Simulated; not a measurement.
# Pb2CuZr, PBE: a self-consistent calculation at fixed positions

Program: an electronic-structure code (development build), plane waves with its own PAW datasets. The cell is a known structure type with other elements put in, then strained and with its atoms displaced. It was generated, and needn't be a real material.

## Input

Lengths are in Å, energies in eV and positions fractional. Keys for the starting density, mixing and convergence are left out.

```yaml
crystal:
  lattice:
    - [-0.041058, 3.791747, 3.796209]
    - [3.68057, 0.073276, 3.681875]
    - [3.73476, 3.731603, 0.019085]
  atoms:
    - { symbol: Pb, position: [0.765519, 0.708437, 0.79576] }
    - { symbol: Cu, position: [0.447897, 0.510734, 0.534037] }
    - { symbol: Zr, position: [0.263882, 0.236283, 0.225375] }
    - { symbol: Pb, position: [0.993723, 0.044784, 0.953526] }
kpoints:
  mp_grid: { grid: [4, 4, 4], shift: [0.0, 0.0, 0.5] }
magnetization:
  spin_polarized: false
scf:
  occupations: { method: fermi_dirac }
  lower_state_search: "off"
hamiltonian:
  pseudopotentials: { kind: paw }
  xc: pbe
basis:
  ecutwfc: 420
```

## Result

- Free energy: -34619.8781 eV per cell, -8654.9695 eV per atom (its zero depends on the PAW datasets)
- Energy extrapolated to zero smearing: -34619.8116 eV per cell
- Valence electrons: 59
- k-points at the start of the run: 32
- Spin: not polarised

Electrons near each atom are the smooth valence density's integral over a sphere (radii in Å: Pb 1.40, Cu 1.40, Zr 1.40). The spheres may overlap, only waves up to 11 Å⁻¹ are summed, and the values aren't ionic charges.

| Atom | Electrons |
|---|---|
| Pb 1 | 12.03 |
| Cu 2 | 18.16 |
| Zr 3 | 9.78 |
| Pb 4 | 12.13 |

Long-wave Fourier components of the smooth valence density, as its integral over the cell times exp(-iG·r), in electrons:

| h k l | d, Å | Re | Im |
|---|---|---|---|
| 1 0 0 | 4.387 | -5.32 | -3.06 |
| 1 1 1 | 4.323 | -8.96 | -2.19 |
| 0 0 1 | 4.293 | -2.45 | 7.99 |
| 0 1 0 | 4.211 | -8.70 | -0.04 |
| 0 1 1 | 3.727 | 8.23 | -5.86 |
| 1 1 0 | 3.727 | 7.96 | 0.42 |
| 1 0 1 | 3.723 | 8.74 | 7.66 |
| 2 1 1 | 2.683 | 30.9 | 4.53 |
| 1 0 -1 | 2.670 | 29.4 | 5.47 |
| 1 1 2 | 2.640 | 30.1 | -1.18 |
| 1 -1 0 | 2.629 | 29.6 | 4.18 |
| 1 2 1 | 2.602 | 30.8 | 0.28 |
| 0 1 -1 | 2.588 | 28.8 | 1.47 |
| 2 1 0 | 2.285 | -4.59 | -9.29 |

This state isn't known to be the ground state.
